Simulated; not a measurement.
# ErNi2Si2, PBE +U: a self-consistent calculation at fixed positions

Program: an electronic-structure code (development build), plane waves with its own PAW datasets. The cell matches entry 2211527 of the Crystallography Open Database, at 1.014 times its volume per atom.

## Input

Lengths are in Å, energies in eV and positions fractional. Keys for the starting density, mixing and convergence are left out.

```yaml
crystal:
  lattice:
    - [-1.98046409, 1.98046409, 4.79307367]
    - [1.98046409, -1.98046409, 4.79307367]
    - [1.98046409, 1.98046409, -4.79307367]
  atoms:
    - { symbol: Er, position: [0.0, 0.0, 0.0], spin: 3.0 }
    - { symbol: Ni, position: [0.75, 0.25, 0.5], spin: -2.0 }
    - { symbol: Ni, position: [0.25, 0.75, 0.5], spin: 2.0 }
    - { symbol: Si, position: [0.3745, 0.3745, 0.0] }
    - { symbol: Si, position: [0.6255, 0.6255, 0.0] }
kpoints:
  mp_grid: { grid: [5, 5, 6], shift: [0.5, 0.5, 0.5] }
magnetization:
  spin_polarized: true
scf:
  occupations: { method: methfessel_paxton, width: 0.0619 }
hamiltonian:
  pseudopotentials: { kind: paw }
  xc: pbe
  hubbard:
    projectors: atomic
    sites:
      - { species: Er, l: f, u_eff: 2.31 }
      - { species: Ni, l: d, u_eff: 1.44 }
basis:
  ecutwfc: 420
```

## Result

- Free energy: -25040.8005 eV per cell, -5008.1601 eV per atom (its zero depends on the PAW datasets)
- Energy extrapolated to zero smearing: -25040.8003 eV per cell
- Valence electrons: 66
- k-points at the start of the run: 75 (the crystal's symmetry wasn't imposed)
- Spin: collinear
- Total spin moment of the cell: about 3.0 μB

Electrons near each atom are the smooth valence density's integral over a sphere (radii in Å: Er 1.40, Ni 1.38, Si 1.40). The spheres may overlap, only waves up to 11 Å⁻¹ are summed, and the values aren't ionic charges. The spin moments are the program's own, from other spheres that don't overlap.

| Atom | Electrons | Spin moment, μB |
|---|---|---|
| Er 1 | 19.92 | 2.82 |
| Ni 2 | 18.01 | 0.07 |
| Ni 3 | 18.01 | 0.07 |
| Si 4 | 3.74 | 0.00 |
| Si 5 | 3.74 | 0.00 |

Long-wave Fourier components of the smooth valence density, as its integral over the cell times exp(-iG·r), in electrons:

| h k l | d, Å | Re | Im |
|---|---|---|---|
| 1 1 -1 | 4.793 | -13.9 | 0.00 |
| 0 1 0 | 3.661 | 13.8 | 0.00 |
| 0 1 -1 | 3.661 | 13.7 | 0.00 |
| 1 0 0 | 3.661 | 13.8 | 0.00 |
| 1 0 -1 | 3.661 | 13.7 | 0.00 |
| 0 0 1 | 2.801 | -10.9 | 0.00 |
| 1 -1 0 | 2.801 | -10.9 | 0.00 |
| 1 2 -2 | 2.487 | 13.3 | 0.00 |
| 1 2 -1 | 2.487 | 13.3 | 0.00 |
| 2 1 -1 | 2.487 | 13.3 | 0.00 |
| 2 1 -2 | 2.487 | 13.3 | 0.00 |
| 1 1 -2 | 2.418 | 36.3 | 0.00 |
| 0 2 -1 | 2.418 | 36.3 | 0.00 |
| 1 1 0 | 2.418 | 36.3 | 0.00 |

This state isn't known to be the ground state. An open f shell has many self-consistent states, and a run often ends in a higher one.
